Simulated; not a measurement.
# CH4, r2SCAN: a self-consistent calculation at fixed positions

Program: an electronic-structure code (development build), plane waves with its own PAW datasets. The system is an isolated atom, molecule or cluster in a periodic box.

## Input

Lengths are in Å, energies in eV and positions fractional. Keys for the starting density, mixing and convergence are left out.

```yaml
crystal:
  lattice:
    - [12.792706, 0.0, 0.0]
    - [0.0, 12.933441, 0.0]
    - [0.0, 0.0, 13.063634]
  atoms:
    - { symbol: C, position: [0.498714284, 0.510751316, 0.490757728] }
    - { symbol: H, position: [0.560963238, 0.522740424, 0.429931522] }
    - { symbol: H, position: [0.439036762, 0.565740602, 0.480038037] }
    - { symbol: H, position: [0.466172641, 0.434259398, 0.47517258] }
    - { symbol: H, position: [0.526228276, 0.505579939, 0.570068478] }
kpoints:
  mp_grid: { grid: [1, 1, 1], shift: [0.0, 0.0, 0.0] }
magnetization:
  spin_polarized: false
scf:
  occupations: { method: gaussian, width: 0.0204 }
  lower_state_search: "off"
hamiltonian:
  pseudopotentials: { kind: paw }
  xc: r2scan
total_charge: -1
basis:
  ecutwfc: 500
```

## Result

- Free energy: -317.6810 eV per cell, -63.5362 eV per atom (its zero depends on the PAW datasets)
- Energy extrapolated to zero smearing: -317.6752 eV per cell
- Valence electrons: 9
- k-points at the start of the run: 1
- Spin: not polarised

Electrons near each atom are the smooth valence density's integral over a sphere (radii in Å: C 1.06, H 0.66). The spheres may overlap, only waves up to 11 Å⁻¹ are summed, and the values aren't ionic charges.

| Atom | Electrons |
|---|---|
| C 1 | 4.59 |
| H 2 | 0.82 |
| H 3 | 0.92 |
| H 4 | 0.88 |
| H 5 | 0.86 |

Long-wave Fourier components of the smooth valence density, as its integral over the cell times exp(-iG·r), in electrons:

| h k l | d, Å | Re | Im |
|---|---|---|---|
| 0 0 1 | 13.064 | -7.49 | -0.58 |
| 0 1 0 | 12.933 | -7.62 | 0.37 |
| 1 0 0 | 12.793 | -7.62 | -0.16 |
| 0 1 1 | 9.191 | 7.25 | 0.05 |
| 0 1 -1 | 9.191 | 7.15 | -0.87 |
| 1 0 1 | 9.140 | 7.22 | 0.56 |
| 1 0 -1 | 9.140 | 7.19 | -0.32 |
| 1 1 0 | 9.095 | 7.23 | -0.40 |
| 1 -1 0 | 9.095 | 7.23 | 0.42 |
| 1 1 1 | 7.464 | -6.93 | -0.10 |
| 1 1 -1 | 7.464 | -6.83 | 0.73 |
| 1 -1 1 | 7.464 | -6.87 | -0.86 |
| 1 -1 -1 | 7.464 | -6.91 | -0.03 |
| 0 0 2 | 6.532 | 6.50 | 0.91 |

This state isn't known to be the ground state.
